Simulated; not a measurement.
# In4Se4, a composed functional: a self-consistent calculation at fixed positions

Program: an electronic-structure code (development build), plane waves with its own PAW datasets. The cell is strained, with displaced atoms. It was generated, and needn't be a real material.

## Input

Lengths are in Å, energies in eV and positions fractional. Keys for the starting density, mixing and convergence are left out.

```yaml
crystal:
  lattice:
    - [2.029049, 3.426384, -0.028597]
    - [-1.996837, 3.407786, -0.01612]
    - [-0.052156, -0.107925, 16.832248]
  atoms:
    - { symbol: In, position: [0.332177, 0.279346, 0.141304] }
    - { symbol: In, position: [0.684011, 0.658846, 0.650757] }
    - { symbol: In, position: [0.305526, 0.278182, 0.35713] }
    - { symbol: In, position: [0.668393, 0.689521, 0.841314] }
    - { symbol: Se, position: [0.320177, 0.381153, 0.601369] }
    - { symbol: Se, position: [0.723763, 0.655558, 0.109191] }
    - { symbol: Se, position: [0.264484, 0.368554, 0.902772] }
    - { symbol: Se, position: [0.606658, 0.704577, 0.40683] }
kpoints:
  mp_grid: { grid: [5, 5, 1], shift: [0.5, 0.5, 0.5] }
magnetization:
  spin_polarized: false
scf:
  occupations: { method: fermi_dirac, width: 0.1268 }
  lower_state_search: "off"
hamiltonian:
  pseudopotentials: { kind: paw }
  xc:
    exchange: { pbe: { weight: 1.0, kappa: 0.918, mu: 0.197 } }
    correlation: pbesol
basis:
  ecutwfc: 420
```

## Result

- Free energy: -44218.7543 eV per cell, -5527.3443 eV per atom (its zero depends on the PAW datasets)
- Energy extrapolated to zero smearing: -44218.7201 eV per cell
- Valence electrons: 116
- k-points at the start of the run: 13
- Spin: not polarised

Electrons near each atom are the smooth valence density's integral over a sphere (radii in Å: In 1.40, Se 1.40). The spheres may overlap, only waves up to 11 Å⁻¹ are summed, and the values aren't ionic charges.

| Atom | Electrons |
|---|---|
| In 1 | 11.88 |
| In 2 | 11.69 |
| In 3 | 11.79 |
| In 4 | 11.61 |
| Se 5 | 15.30 |
| Se 6 | 15.52 |
| Se 7 | 15.21 |
| Se 8 | 15.38 |

Long-wave Fourier components of the smooth valence density, as its integral over the cell times exp(-iG·r), in electrons:

| h k l | d, Å | Re | Im |
|---|---|---|---|
| 0 0 1 | 16.831 | -1.13 | 0.91 |
| 0 0 2 | 8.415 | 4.63 | -1.56 |
| 0 0 3 | 5.610 | -3.16 | -4.19 |
| 0 0 4 | 4.208 | -72.2 | 3.63 |
| 1 0 0 | 3.483 | -32.3 | -3.73 |
| 0 1 0 | 3.455 | -37.7 | 2.90 |
| 1 0 -1 | 3.418 | 7.92 | -0.27 |
| 1 1 0 | 3.417 | -48.1 | -2.95 |
| 1 0 1 | 3.402 | 8.76 | 3.63 |
| 0 1 -1 | 3.385 | 1.78 | 5.13 |
| 0 1 1 | 3.383 | -3.82 | -10.1 |
| 0 0 5 | 3.366 | 1.84 | 1.14 |
| 1 1 -1 | 3.357 | -1.89 | -1.44 |
| 1 1 1 | 3.340 | -10.5 | 5.85 |

This state isn't known to be the ground state.
